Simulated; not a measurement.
# N8, a composed functional: a self-consistent calculation at fixed positions

Program: an electronic-structure code (development build), plane waves with its own PAW datasets. The cell is strained, with displaced atoms. It was generated, and needn't be a real material.

## Input

Lengths are in Å, energies in eV and positions fractional. Keys for the starting density, mixing and convergence are left out.

```yaml
crystal:
  lattice:
    - [5.72615208, -0.00852702, -0.03076729]
    - [-0.00852702, 5.734365, 0.03948124]
    - [-0.03076729, 0.03948124, 5.75674364]
  atoms:
    - { symbol: "N", position: [0.05038326, 0.04892748, 0.05081447] }
    - { symbol: "N", position: [0.44766977, 0.95134131, 0.55161197] }
    - { symbol: "N", position: [0.55019758, 0.44568688, 0.93760298] }
    - { symbol: "N", position: [0.94868082, 0.55000951, 0.44903125] }
    - { symbol: "N", position: [0.95370396, 0.94210044, 0.93903374] }
    - { symbol: "N", position: [0.55582039, 0.04927809, 0.44685553] }
    - { symbol: "N", position: [0.45276011, 0.55921076, 0.05645341] }
    - { symbol: "N", position: [0.06087182, 0.44932383, 0.5538492] }
kpoints:
  mp_grid: { grid: [2, 2, 2], shift: [0, 0, 0] }
magnetization:
  spin_polarized: false
scf:
  occupations: { method: cold, width: 0.0778 }
hamiltonian:
  pseudopotentials: { kind: paw }
  xc:
    exchange: pbe
    correlation: pbe
    exx: { coeff: 0.299, omega: 0.261 }
basis:
  ecutwfc: 420
```

## Result

The hybrid ran on the mesh above. Its free energy and density were then corrected to a 3×3×3 mesh, by adding the change that a PBE run showed between the two meshes.

- Free energy: -3069.8646 eV per cell, -383.7331 eV per atom (its zero depends on the PAW datasets)
- Valence electrons: 40
- k-points at the start of the run: 8
- Spin: not polarised

Electrons near each atom are the smooth valence density's integral over a sphere (radii in Å: N 1.02). The spheres may overlap, only waves up to 11 Å⁻¹ are summed, and the values aren't ionic charges.

| Atom | Electrons |
|---|---|
| N 1 | 5.74 |
| N 2 | 5.82 |
| N 3 | 5.50 |
| N 4 | 5.75 |
| N 5 | 5.74 |
| N 6 | 5.82 |
| N 7 | 5.50 |
| N 8 | 5.75 |

Long-wave Fourier components of the smooth valence density, as its integral over the cell times exp(-iG·r), in electrons:

| h k l | d, Å | Re | Im |
|---|---|---|---|
| 0 0 1 | 5.756 | -0.23 | 0.45 |
| 0 1 0 | 5.734 | 0.10 | 0.33 |
| 1 0 0 | 5.726 | -0.03 | -0.19 |
| 0 1 1 | 4.090 | 0.21 | 0.26 |
| 1 0 -1 | 4.081 | 0.04 | -0.12 |
| 1 -1 0 | 4.058 | 0.02 | -0.02 |
| 1 1 0 | 4.046 | 0.00 | 0.20 |
| 1 0 1 | 4.038 | 0.21 | 0.23 |
| 0 1 -1 | 4.035 | -0.01 | 0.35 |
| 1 -1 -1 | 3.344 | 23.2 | -0.76 |
| 1 1 1 | 3.313 | 23.2 | -0.16 |
| 1 1 -1 | 3.307 | 23.8 | -0.59 |
| 1 -1 1 | 3.290 | 23.6 | -0.07 |
| 0 0 2 | 2.878 | 19.0 | 0.43 |

This state isn't known to be the ground state.
